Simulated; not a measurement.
# N2OsTiI2, HSE06: a self-consistent calculation at fixed positions

Program: an electronic-structure code (development build), plane waves with its own PAW datasets. The cell is a crystal's, with a point defect. It was generated, and needn't be a real material.

## Input

Lengths are in Å, energies in eV and positions fractional. Keys for the starting density, mixing and convergence are left out.

```yaml
crystal:
  lattice:
    - [3.980531, -0.16754, -0.031473]
    - [-0.14943, 3.520332, 0.007228]
    - [-0.071515, 0.018414, 9.061562]
  atoms:
    - { symbol: "N", position: [0.011427, 0.950779, 0.965845] }
    - { symbol: "N", position: [0.499028, 0.501468, 0.027055] }
    - { symbol: Os, position: [0.999987, 0.448716, 0.090631], spin: 2.0 }
    - { symbol: Ti, position: [0.507572, 0.983074, 0.922399], spin: 1.0 }
    - { symbol: I, position: [0.026802, 0.009253, 0.309129] }
    - { symbol: I, position: [0.496794, 0.471148, 0.688603] }
kpoints:
  mp_grid: { grid: [5, 5, 2], shift: [0, 0, 0] }
magnetization:
  spin_polarized: true
scf:
  occupations: { method: fermi_dirac }
hamiltonian:
  pseudopotentials: { kind: paw }
  xc: hse06
total_charge: 1
basis:
  ecutwfc: 420
```

## Result

- Free energy: -29697.8923 eV per cell, -4949.6487 eV per atom (its zero depends on the PAW datasets)
- Energy extrapolated to zero smearing: -29697.8660 eV per cell
- Valence electrons: 71
- k-points at the start of the run: 26
- Spin: collinear
- Total spin moment of the cell: about 2.5 μB

Electrons near each atom are the smooth valence density's integral over a sphere (radii in Å: N 1.02, Os 1.40, Ti 1.40, I 1.40). The spheres may overlap, only waves up to 11 Å⁻¹ are summed, and the values aren't ionic charges. The spin moments are the program's own, from other spheres that don't overlap.

| Atom | Electrons | Spin moment, μB |
|---|---|---|
| N 1 | 4.94 | 0.21 |
| N 2 | 5.00 | 0.15 |
| Os 3 | 14.89 | 1.19 |
| Ti 4 | 11.39 | 0.04 |
| I 5 | 15.07 | 0.10 |
| I 6 | 15.03 | 0.04 |

Long-wave Fourier components of the smooth valence density, as its integral over the cell times exp(-iG·r), in electrons:

| h k l | d, Å | Re | Im |
|---|---|---|---|
| 0 0 1 | 9.061 | 20.0 | -2.58 |
| 0 0 2 | 4.530 | -1.18 | -3.34 |
| 1 0 0 | 3.970 | 2.35 | -2.19 |
| 1 0 -1 | 3.657 | 3.56 | 30.3 |
| 1 0 1 | 3.615 | 0.11 | -28.5 |
| 0 1 0 | 3.511 | -1.85 | -3.95 |
| 0 1 1 | 3.277 | -2.17 | -9.92 |
| 0 1 -1 | 3.270 | -0.07 | 10.3 |
| 0 0 3 | 3.020 | 23.6 | -0.90 |
| 1 0 -2 | 3.009 | -1.36 | -0.78 |
| 1 0 2 | 2.963 | 0.23 | 3.45 |
| 0 1 2 | 2.779 | -4.18 | 29.6 |
| 0 1 -2 | 2.771 | 4.16 | -25.8 |
| 1 -1 0 | 2.747 | 10.4 | -0.02 |

This state isn't known to be the ground state. A hybrid can settle in a wrong state on a partly filled d or f shell, so these values are doubtful.
